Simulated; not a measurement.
# InAuLi2, LDA: a self-consistent calculation at fixed positions

Program: an electronic-structure code (development build), plane waves with its own PAW datasets. The cell is a known structure type with other elements put in, then strained and with its atoms displaced. It was generated, and needn't be a real material.

## Input

Lengths are in Å, energies in eV and positions fractional. Keys for the starting density, mixing and convergence are left out.

```yaml
crystal:
  lattice:
    - [-0.049718, 3.192791, 3.262312]
    - [3.045628, 0.024912, 3.187682]
    - [3.143884, 3.216418, -0.073344]
  atoms:
    - { symbol: In, position: [0.983673, 0.005955, 0.009561] }
    - { symbol: Au, position: [0.74823, 0.758017, 0.750191] }
    - { symbol: Li, position: [0.490501, 0.50397, 0.489288] }
    - { symbol: Li, position: [0.256418, 0.255266, 0.255386] }
kpoints:
  mp_grid: { grid: [5, 5, 5], shift: [0.0, 0.5, 0.5] }
magnetization:
  spin_polarized: false
scf:
  occupations: { method: methfessel_paxton, width: 0.0148 }
  lower_state_search: "off"
hamiltonian:
  pseudopotentials: { kind: paw }
  xc: lda
basis:
  ecutwfc: 420
```

## Result

- Free energy: -18727.5300 eV per cell, -4681.8825 eV per atom (its zero depends on the PAW datasets)
- Energy extrapolated to zero smearing: -18727.5300 eV per cell
- Valence electrons: 38
- k-points at the start of the run: 63
- Spin: not polarised

Electrons near each atom are the smooth valence density's integral over a sphere (radii in Å: In 1.40, Au 1.40, Li 1.40). The spheres may overlap, only waves up to 11 Å⁻¹ are summed, and the values aren't ionic charges.

| Atom | Electrons |
|---|---|
| In 1 | 11.65 |
| Au 2 | 17.95 |
| Li 3 | 2.83 |
| Li 4 | 2.78 |

Long-wave Fourier components of the smooth valence density, as its integral over the cell times exp(-iG·r), in electrons:

| h k l | d, Å | Re | Im |
|---|---|---|---|
| 0 0 1 | 3.758 | 6.80 | 11.1 |
| 1 0 0 | 3.720 | 6.53 | 12.5 |
| 1 1 1 | 3.645 | 6.39 | -11.7 |
| 0 1 0 | 3.606 | 7.26 | 11.1 |
| 1 1 0 | 3.259 | -4.43 | 1.24 |
| 1 0 1 | 3.192 | -4.36 | 0.60 |
| 0 1 1 | 3.117 | -4.27 | 0.07 |
| 1 0 -1 | 2.307 | 17.5 | 1.01 |
| 2 1 1 | 2.281 | 17.3 | 0.37 |
| 0 1 -1 | 2.279 | 17.3 | -0.43 |
| 1 1 2 | 2.247 | 17.0 | -0.61 |
| 1 -1 0 | 2.213 | 16.6 | 1.37 |
| 1 2 1 | 2.202 | 16.6 | -1.01 |
| 1 1 -1 | 1.982 | 3.34 | 6.02 |

This state isn't known to be the ground state.
